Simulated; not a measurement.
# HgCe, r2SCAN: a self-consistent calculation at fixed positions

Program: an electronic-structure code (development build), plane waves with its own PAW datasets. The cell is a known structure type with other elements put in, at an estimated volume. It was generated, and needn't be a real material.

## Input

Lengths are in Å, energies in eV and positions fractional. Keys for the starting density, mixing and convergence are left out.

```yaml
crystal:
  lattice:
    - [3.896902, 0.0, 0.0]
    - [0.0, 3.896902, 0.0]
    - [0.0, 0.0, 3.896902]
  atoms:
    - { symbol: Hg, position: [0.0, 0.0, 0.0] }
    - { symbol: Ce, position: [0.5, 0.5, 0.5] }
kpoints:
  mp_grid: { grid: [5, 5, 5], shift: [0.0, 0.0, 0.0] }
magnetization:
  spin_polarized: false
scf:
  occupations: { method: fermi_dirac }
  lower_state_search: standard
hamiltonian:
  pseudopotentials: { kind: paw }
  xc: r2scan
basis:
  ecutwfc: 500
```

## Result

- Free energy: -20418.1340 eV per cell, -10209.0670 eV per atom (its zero depends on the PAW datasets)
- Energy extrapolated to zero smearing: -20417.9880 eV per cell
- Valence electrons: 32
- k-points at the start of the run: 10
- Spin: not polarised

Electrons near each atom are the smooth valence density's integral over a sphere (radii in Å: Hg 1.40, Ce 1.40). The spheres may overlap, only waves up to 11 Å⁻¹ are summed, and the values aren't ionic charges.

| Atom | Electrons |
|---|---|
| Hg 1 | 18.66 |
| Ce 2 | 9.23 |

Long-wave Fourier components of the smooth valence density, as its integral over the cell times exp(-iG·r), in electrons:

| h k l | d, Å | Re | Im |
|---|---|---|---|
| 0 0 1 | 3.897 | 8.55 | 0.00 |
| 0 1 0 | 3.897 | 8.55 | 0.00 |
| 1 0 0 | 3.897 | 8.55 | 0.00 |
| 0 1 1 | 2.756 | 15.4 | 0.00 |
| 0 1 -1 | 2.756 | 15.4 | 0.00 |
| 1 0 1 | 2.756 | 15.4 | 0.00 |
| 1 0 -1 | 2.756 | 15.4 | 0.00 |
| 1 1 0 | 2.756 | 15.4 | 0.00 |
| 1 -1 0 | 2.756 | 15.4 | 0.00 |
| 1 1 1 | 2.250 | 6.63 | 0.00 |
| 1 1 -1 | 2.250 | 6.63 | 0.00 |
| 1 -1 1 | 2.250 | 6.63 | 0.00 |
| 1 -1 -1 | 2.250 | 6.63 | 0.00 |
| 0 0 2 | 1.948 | 8.76 | 0.00 |

This state isn't known to be the ground state.
